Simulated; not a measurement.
# Y2BaPdF5, LDA with spin-orbit coupling: a self-consistent calculation at fixed positions

Program: an electronic-structure code (development build), plane waves with its own PAW datasets. The cell is a known structure type with other elements put in, at an estimated volume. It was generated, and needn't be a real material.

## Input

Lengths are in Å, energies in eV and positions fractional. Keys for the starting density, mixing and convergence are left out.

```yaml
crystal:
  lattice:
    - [0.0, 6.094163, 0.0]
    - [3.976753, 0.0, 0.0]
    - [1.988377, 3.047081, -5.99633]
  atoms:
    - { symbol: "Y", position: [0.7022, 0.2022, 0.5956] }
    - { symbol: "Y", position: [0.2978, 0.7978, 0.4044] }
    - { symbol: Ba, position: [0.0, 0.0, 0.0] }
    - { symbol: Pd, position: [0.5, 0.5, 0.0] }
    - { symbol: F, position: [0.1103, 0.3504, 0.2992] }
    - { symbol: F, position: [0.5905, 0.3504, 0.2992] }
    - { symbol: F, position: [0.8897, 0.6496, 0.7008] }
    - { symbol: F, position: [0.4095, 0.6496, 0.7008] }
    - { symbol: F, position: [0.5, 0.0, 0.0] }
kpoints:
  mp_grid: { grid: [4, 5, 3], shift: [0.0, 0.5, 0.5] }
magnetization:
  noncollinear: true
  spin_orbit: true
scf:
  occupations: { method: cold, width: 0.0255 }
hamiltonian:
  pseudopotentials: { kind: paw_fr }
  xc: lda
basis:
  ecutwfc: 420
```

## Result

- Free energy: -24098.4016 eV per cell, -2677.6002 eV per atom (its zero depends on the PAW datasets)
- Energy extrapolated to zero smearing: -24098.4014 eV per cell
- Valence electrons: 85
- k-points at the start of the run: 31
- Spin: spinor wavefunctions, with every site's spin moment under 0.01 μB

Electrons near each atom are the smooth valence density's integral over a sphere (radii in Å: Y 1.40, Ba 1.40, Pd 1.40, F 0.96). The spheres may overlap, only waves up to 11 Å⁻¹ are summed, and the values aren't ionic charges.

| Atom | Electrons |
|---|---|
| Y 1 | 8.81 |
| Y 2 | 8.81 |
| Ba 3 | 7.36 |
| Pd 4 | 17.72 |
| F 5 | 6.67 |
| F 6 | 6.67 |
| F 7 | 6.67 |
| F 8 | 6.67 |
| F 9 | 6.79 |

Long-wave Fourier components of the smooth valence density, as its integral over the cell times exp(-iG·r), in electrons:

| h k l | d, Å | Re | Im |
|---|---|---|---|
| 0 0 1 | 5.996 | 7.37 | 0.00 |
| 1 0 0 | 5.433 | -21.1 | 0.00 |
| 1 0 1 | 5.433 | -21.1 | 0.00 |
| 0 1 0 | 3.775 | -13.2 | 0.00 |
| 0 1 1 | 3.775 | -13.2 | 0.00 |
| 1 0 -1 | 3.343 | -3.94 | 0.00 |
| 1 0 2 | 3.343 | -3.93 | 0.00 |
| 1 1 1 | 3.330 | 1.12 | 0.00 |
| 1 -1 0 | 3.330 | 1.12 | 0.00 |
| 2 0 1 | 3.047 | 9.81 | 0.00 |
| 0 0 2 | 2.998 | 6.56 | 0.00 |
| 1 1 0 | 2.912 | 17.3 | 0.00 |
| 1 1 2 | 2.912 | 17.3 | 0.00 |
| 1 -1 1 | 2.912 | 17.3 | 0.00 |

This state isn't known to be the ground state.
